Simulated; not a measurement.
# Si2SmH2, PBE: a self-consistent calculation at fixed positions

Program: an electronic-structure code (development build), plane waves with its own PAW datasets. The cell is a known structure type with other elements put in, then strained and with its atoms displaced. It was generated, and needn't be a real material.

## Input

Lengths are in Å, energies in eV and positions fractional. Keys for the starting density, mixing and convergence are left out.

```yaml
crystal:
  lattice:
    - [0.034462, 3.772842, 0.033292]
    - [3.524908, 0.034462, -0.098122]
    - [1.905486, 1.86097, -5.185381]
  atoms:
    - { symbol: Si, position: [0.377813, 0.385773, 0.253797] }
    - { symbol: Si, position: [0.634915, 0.630351, 0.748606] }
    - { symbol: Sm, position: [0.007531, 0.994844, 0.991164] }
    - { symbol: H, position: [0.754261, 0.261269, 0.495889] }
    - { symbol: H, position: [0.239283, 0.74545, 0.505033] }
kpoints:
  mp_grid: { grid: [5, 6, 4], shift: [0.5, 0.5, 0.5] }
magnetization:
  spin_polarized: true
scf:
  occupations: { method: gaussian, width: 0.0185 }
hamiltonian:
  pseudopotentials: { kind: paw }
  xc: pbe
basis:
  ecutwfc: 420
```

## Result

- Free energy: -9545.3900 eV per cell, -1909.0780 eV per atom (its zero depends on the PAW datasets)
- Energy extrapolated to zero smearing: -9545.3892 eV per cell
- Valence electrons: 26
- k-points at the start of the run: 60
- Spin: collinear
- Total spin moment of the cell: about 5.6 μB

Electrons near each atom are the smooth valence density's integral over a sphere (radii in Å: Si 1.40, Sm 1.40, H 0.66). The spheres may overlap, only waves up to 11 Å⁻¹ are summed, and the values aren't ionic charges. The spin moments are the program's own, from other spheres that don't overlap.

| Atom | Electrons | Spin moment, μB |
|---|---|---|
| Si 1 | 3.21 | -0.01 |
| Si 2 | 3.25 | -0.01 |
| Sm 3 | 13.97 | 5.40 |
| H 4 | 0.52 | -0.01 |
| H 5 | 0.52 | -0.01 |

Long-wave Fourier components of the smooth valence density, as its integral over the cell times exp(-iG·r), in electrons:

| h k l | d, Å | Re | Im |
|---|---|---|---|
| 0 0 1 | 5.147 | 10.9 | 0.71 |
| 1 0 0 | 3.562 | 7.92 | -0.39 |
| 1 0 1 | 3.521 | 7.72 | 0.19 |
| 0 1 1 | 3.386 | 7.70 | 0.98 |
| 0 1 0 | 3.279 | 7.39 | 0.42 |
| 1 1 1 | 2.599 | 7.44 | 0.18 |
| 0 0 2 | 2.573 | 7.27 | 0.85 |
| 1 0 -1 | 2.561 | 8.05 | -0.78 |
| 1 -1 0 | 2.549 | 7.14 | -0.60 |
| 0 1 2 | 2.524 | 7.96 | 0.99 |
| 1 0 2 | 2.516 | 7.87 | 0.42 |
| 0 1 -1 | 2.395 | 7.34 | -0.17 |
| 1 1 2 | 2.345 | 7.54 | 0.62 |
| 1 -1 -1 | 2.331 | 7.41 | -0.83 |

This state isn't known to be the ground state. An open f shell has many self-consistent states, and a run often ends in a higher one.
